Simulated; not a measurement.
# Pb2I2F2, PBE: a self-consistent calculation at fixed positions

Program: an electronic-structure code (development build), plane waves with its own PAW datasets. The cell is strained, with displaced atoms. It was generated, and needn't be a real material.

## Input

Lengths are in Å, energies in eV and positions fractional. Keys for the starting density, mixing and convergence are left out.

```yaml
crystal:
  lattice:
    - [4.23289, 0.009794, 0.001655]
    - [0.009794, 4.256811, -0.023499]
    - [0.003436, -0.048801, 8.887528]
  atoms:
    - { symbol: Pb, position: [0.233673, 0.272667, 0.155013] }
    - { symbol: Pb, position: [0.704119, 0.746175, 0.842967] }
    - { symbol: I, position: [0.27871, 0.264576, 0.673803] }
    - { symbol: I, position: [0.807066, 0.778283, 0.321029] }
    - { symbol: F, position: [0.775877, 0.261146, 0.986229] }
    - { symbol: F, position: [0.187818, 0.742618, 0.995011] }
kpoints:
  mp_grid: { grid: [4, 4, 2], shift: [0.0, 0.0, 0.0] }
magnetization:
  spin_polarized: false
scf:
  occupations: { method: fermi_dirac }
  lower_state_search: "off"
hamiltonian:
  pseudopotentials: { kind: paw }
  xc: pbe
basis:
  ecutwfc: 420
```

## Result

- Free energy: -40458.4476 eV per cell, -6743.0746 eV per atom (its zero depends on the PAW datasets)
- Energy extrapolated to zero smearing: -40458.4476 eV per cell
- Valence electrons: 76
- k-points at the start of the run: 20
- Spin: not polarised

Electrons near each atom are the smooth valence density's integral over a sphere (radii in Å: Pb 1.40, I 1.40, F 0.96). The spheres may overlap, only waves up to 11 Å⁻¹ are summed, and the values aren't ionic charges.

| Atom | Electrons |
|---|---|
| Pb 1 | 11.78 |
| Pb 2 | 11.79 |
| I 3 | 15.12 |
| I 4 | 15.11 |
| F 5 | 6.68 |
| F 6 | 6.68 |

Long-wave Fourier components of the smooth valence density, as its integral over the cell times exp(-iG·r), in electrons:

| h k l | d, Å | Re | Im |
|---|---|---|---|
| 0 0 1 | 8.887 | 13.6 | 0.70 |
| 0 0 2 | 4.444 | -11.0 | 0.85 |
| 0 1 0 | 4.257 | -1.24 | -0.06 |
| 1 0 0 | 4.233 | 3.81 | -0.58 |
| 0 1 -1 | 3.856 | -8.76 | 2.49 |
| 1 0 1 | 3.823 | 7.27 | -7.86 |
| 0 1 1 | 3.823 | 4.83 | -1.68 |
| 1 0 -1 | 3.820 | -4.14 | 9.24 |
| 0 1 -2 | 3.091 | 29.1 | -3.56 |
| 1 0 2 | 3.066 | -27.8 | 1.94 |
| 1 0 -2 | 3.064 | 32.5 | -1.96 |
| 0 1 2 | 3.057 | -30.4 | 2.35 |
| 1 1 0 | 3.008 | -22.6 | 7.02 |
| 1 -1 0 | 2.994 | 23.7 | -0.36 |

This state isn't known to be the ground state.
